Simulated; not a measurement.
# LiIrF6, a composed functional: a self-consistent calculation at fixed positions

Program: an electronic-structure code (development build), plane waves with its own PAW datasets. The cell matches entry 1531409 of the Crystallography Open Database, at 0.997 times its volume per atom.

## Input

Lengths are in Å, energies in eV and positions fractional. Keys for the starting density, mixing and convergence are left out.

```yaml
crystal:
  lattice:
    - [2.52791013, 1.45948618, 4.53692114]
    - [-2.52791013, 1.45948618, 4.53692114]
    - [0.0, -2.91898235, 4.53692114]
  atoms:
    - { symbol: Li, position: [0.5, 0.5, 0.5] }
    - { symbol: Ir, position: [0.0, 0.0, 0.0] }
    - { symbol: F, position: [0.238, 0.8857, 0.6372] }
    - { symbol: F, position: [0.6372, 0.238, 0.8857] }
    - { symbol: F, position: [0.8857, 0.6372, 0.238] }
    - { symbol: F, position: [0.762, 0.1143, 0.3628] }
    - { symbol: F, position: [0.3628, 0.762, 0.1143] }
    - { symbol: F, position: [0.1143, 0.3628, 0.762] }
kpoints:
  mp_grid: { grid: [4, 4, 4], shift: [0.0, 0.0, 0.0] }
magnetization:
  spin_polarized: false
scf:
  occupations: { method: cold, width: 0.0155 }
  lower_state_search: "off"
hamiltonian:
  pseudopotentials: { kind: paw }
  xc: { exchange: { rpw86: 0.59, rpbe: 0.41 }, correlation: pbesol }
basis:
  ecutwfc: 420
```

## Result

- Free energy: -17094.7605 eV per cell, -2136.8451 eV per atom (its zero depends on the PAW datasets)
- Energy extrapolated to zero smearing: -17094.7605 eV per cell
- Valence electrons: 62
- k-points at the start of the run: 14
- Spin: not polarised

Electrons near each atom are the smooth valence density's integral over a sphere (radii in Å: Li 1.40, Ir 1.40, F 0.96). The spheres may overlap, only waves up to 11 Å⁻¹ are summed, and the values aren't ionic charges.

| Atom | Electrons |
|---|---|
| Li 1 | 3.28 |
| Ir 2 | 17.01 |
| F 3 | 6.73 |
| F 4 | 6.73 |
| F 5 | 6.73 |
| F 6 | 6.73 |
| F 7 | 6.73 |
| F 8 | 6.73 |

Long-wave Fourier components of the smooth valence density, as its integral over the cell times exp(-iG·r), in electrons:

| h k l | d, Å | Re | Im |
|---|---|---|---|
| 1 1 1 | 4.537 | 13.1 | 0.00 |
| 0 1 0 | 4.168 | 12.2 | 0.00 |
| 1 0 0 | 4.168 | 12.2 | 0.00 |
| 0 0 1 | 4.168 | 12.2 | 0.00 |
| 0 1 1 | 3.682 | 18.3 | 0.00 |
| 1 1 0 | 3.682 | 18.3 | 0.00 |
| 1 0 1 | 3.682 | 18.3 | 0.00 |
| 1 2 1 | 2.687 | 6.18 | 0.00 |
| 2 1 1 | 2.687 | 6.18 | 0.00 |
| 1 1 2 | 2.687 | 6.18 | 0.00 |
| 1 -1 0 | 2.528 | -3.90 | 0.00 |
| 1 0 -1 | 2.528 | -3.90 | 0.00 |
| 0 1 -1 | 2.528 | -3.90 | 0.00 |
| 1 2 2 | 2.312 | 4.50 | 0.00 |

This state isn't known to be the ground state.
